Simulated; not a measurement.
# Pt2Li4, PBE: a self-consistent calculation at fixed positions

Program: an electronic-structure code (development build), plane waves with its own PAW datasets. The cell is strained, with displaced atoms. It was generated, and needn't be a real material.

## Input

Lengths are in Å, energies in eV and positions fractional. Keys for the starting density, mixing and convergence are left out.

```yaml
crystal:
  lattice:
    - [2.126987, 3.761626, 0.012494]
    - [-2.188094, 3.806077, 2.684892]
    - [2.23264, -3.813454, 2.72998]
  atoms:
    - { symbol: Pt, position: [0.994142, 0.000297, 0.985127] }
    - { symbol: Pt, position: [0.021798, 0.503372, 0.487976] }
    - { symbol: Li, position: [0.310838, 0.345145, 0.011914] }
    - { symbol: Li, position: [0.323142, 0.92728, 0.537122] }
    - { symbol: Li, position: [0.670889, 0.148938, 0.386751] }
    - { symbol: Li, position: [0.613398, 0.627272, 0.872709] }
kpoints:
  mp_grid: { grid: [5, 4, 4], shift: [0.0, 0.5, 0.0] }
magnetization:
  spin_polarized: false
scf:
  occupations: { method: fermi_dirac }
  lower_state_search: "off"
hamiltonian:
  pseudopotentials: { kind: paw }
  xc: pbe
basis:
  ecutwfc: 420
```

## Result

- Free energy: -25867.5987 eV per cell, -4311.2665 eV per atom (its zero depends on the PAW datasets)
- Energy extrapolated to zero smearing: -25867.5641 eV per cell
- Valence electrons: 48
- k-points at the start of the run: 40
- Spin: not polarised

Electrons near each atom are the smooth valence density's integral over a sphere (radii in Å: Pt 1.40, Li 1.40). The spheres may overlap, only waves up to 11 Å⁻¹ are summed, and the values aren't ionic charges.

| Atom | Electrons |
|---|---|
| Pt 1 | 16.94 |
| Pt 2 | 16.93 |
| Li 3 | 2.85 |
| Li 4 | 2.81 |
| Li 5 | 2.89 |
| Li 6 | 2.85 |

Long-wave Fourier components of the smooth valence density, as its integral over the cell times exp(-iG·r), in electrons:

| h k l | d, Å | Re | Im |
|---|---|---|---|
| 0 0 1 | 4.442 | -0.10 | 0.76 |
| 0 1 0 | 4.377 | 0.53 | -0.83 |
| 0 1 -1 | 3.799 | 23.5 | -1.41 |
| 1 1 -1 | 3.785 | 20.5 | -2.46 |
| 1 0 0 | 3.727 | 21.4 | -1.93 |
| 1 1 0 | 3.387 | -0.01 | 1.80 |
| 1 0 -1 | 3.367 | -0.44 | 1.97 |
| 0 1 1 | 2.707 | 13.3 | 0.04 |
| 1 1 -2 | 2.550 | -0.16 | 0.56 |
| 1 2 -1 | 2.534 | 1.11 | 4.02 |
| 1 0 1 | 2.523 | 0.17 | 0.76 |
| 1 -1 0 | 2.491 | 0.37 | 1.12 |
| 0 1 -2 | 2.308 | 0.29 | -0.38 |
| 0 2 -1 | 2.281 | -1.15 | -0.11 |

This state isn't known to be the ground state.
